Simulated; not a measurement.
# Cu3NbS4Se, a composed functional: a self-consistent calculation at fixed positions

Program: an electronic-structure code (development build), plane waves with its own PAW datasets. The cell is a crystal's, with a point defect. It was generated, and needn't be a real material.

## Input

Lengths are in Å, energies in eV and positions fractional. Keys for the starting density, mixing and convergence are left out.

```yaml
crystal:
  lattice:
    - [5.786025, 0.010092, 0.004422]
    - [0.010092, 5.79143, 0.015404]
    - [0.004422, 0.015404, 5.757164]
  atoms:
    - { symbol: Cu, position: [0.540247, 0.0243, 0.979437] }
    - { symbol: Cu, position: [0.00428, 0.550952, 0.965132] }
    - { symbol: Cu, position: [0.949143, 0.990071, 0.508096] }
    - { symbol: Nb, position: [0.992353, 0.958422, 0.067711] }
    - { symbol: S, position: [0.21354, 0.256958, 0.285369] }
    - { symbol: S, position: [0.293648, 0.736931, 0.800772] }
    - { symbol: S, position: [0.776665, 0.750467, 0.262703] }
    - { symbol: S, position: [0.756976, 0.194634, 0.751994] }
    - { symbol: Se, position: [0.589765, 0.353379, 0.258201] }
kpoints:
  mp_grid: { grid: [3, 3, 3], shift: [0.5, 0.5, 0.5] }
magnetization:
  spin_polarized: false
scf:
  occupations: { method: cold, width: 0.2109 }
  lower_state_search: "off"
hamiltonian:
  pseudopotentials: { kind: paw }
  xc: { exchange: r2scan, correlation: pbe }
total_charge: 1
basis:
  ecutwfc: 500
```

## Result

- Free energy: -33563.4267 eV per cell, -3729.2696 eV per atom (its zero depends on the PAW datasets)
- Energy extrapolated to zero smearing: -33563.4215 eV per cell
- Valence electrons: 109
- k-points at the start of the run: 14
- Spin: not polarised

Electrons near each atom are the smooth valence density's integral over a sphere (radii in Å: Cu 1.40, Nb 1.40, S 1.32, Se 1.40). The spheres may overlap, only waves up to 11 Å⁻¹ are summed, and the values aren't ionic charges.

| Atom | Electrons |
|---|---|
| Cu 1 | 18.70 |
| Cu 2 | 18.50 |
| Cu 3 | 18.69 |
| Nb 4 | 11.57 |
| S 5 | 5.30 |
| S 6 | 5.24 |
| S 7 | 5.76 |
| S 8 | 5.50 |
| Se 9 | 14.94 |

Long-wave Fourier components of the smooth valence density, as its integral over the cell times exp(-iG·r), in electrons:

| h k l | d, Å | Re | Im |
|---|---|---|---|
| 0 1 0 | 5.791 | 20.7 | -4.28 |
| 1 0 0 | 5.786 | 16.4 | 17.6 |
| 0 0 1 | 5.757 | 25.8 | -11.5 |
| 1 1 0 | 4.100 | 5.21 | 25.7 |
| 0 1 1 | 4.094 | -17.2 | 10.7 |
| 1 -1 0 | 4.086 | -6.04 | -10.2 |
| 1 0 1 | 4.084 | -1.05 | 4.96 |
| 1 0 -1 | 4.078 | -13.3 | -8.98 |
| 0 1 -1 | 4.072 | 2.57 | 1.07 |
| 1 1 1 | 3.348 | -31.5 | 1.08 |
| 1 -1 -1 | 3.336 | -25.6 | 12.4 |
| 1 1 -1 | 3.332 | -36.4 | 13.5 |
| 1 -1 1 | 3.328 | -52.2 | -27.0 |
| 0 2 0 | 2.896 | 32.9 | 0.53 |

This state isn't known to be the ground state.
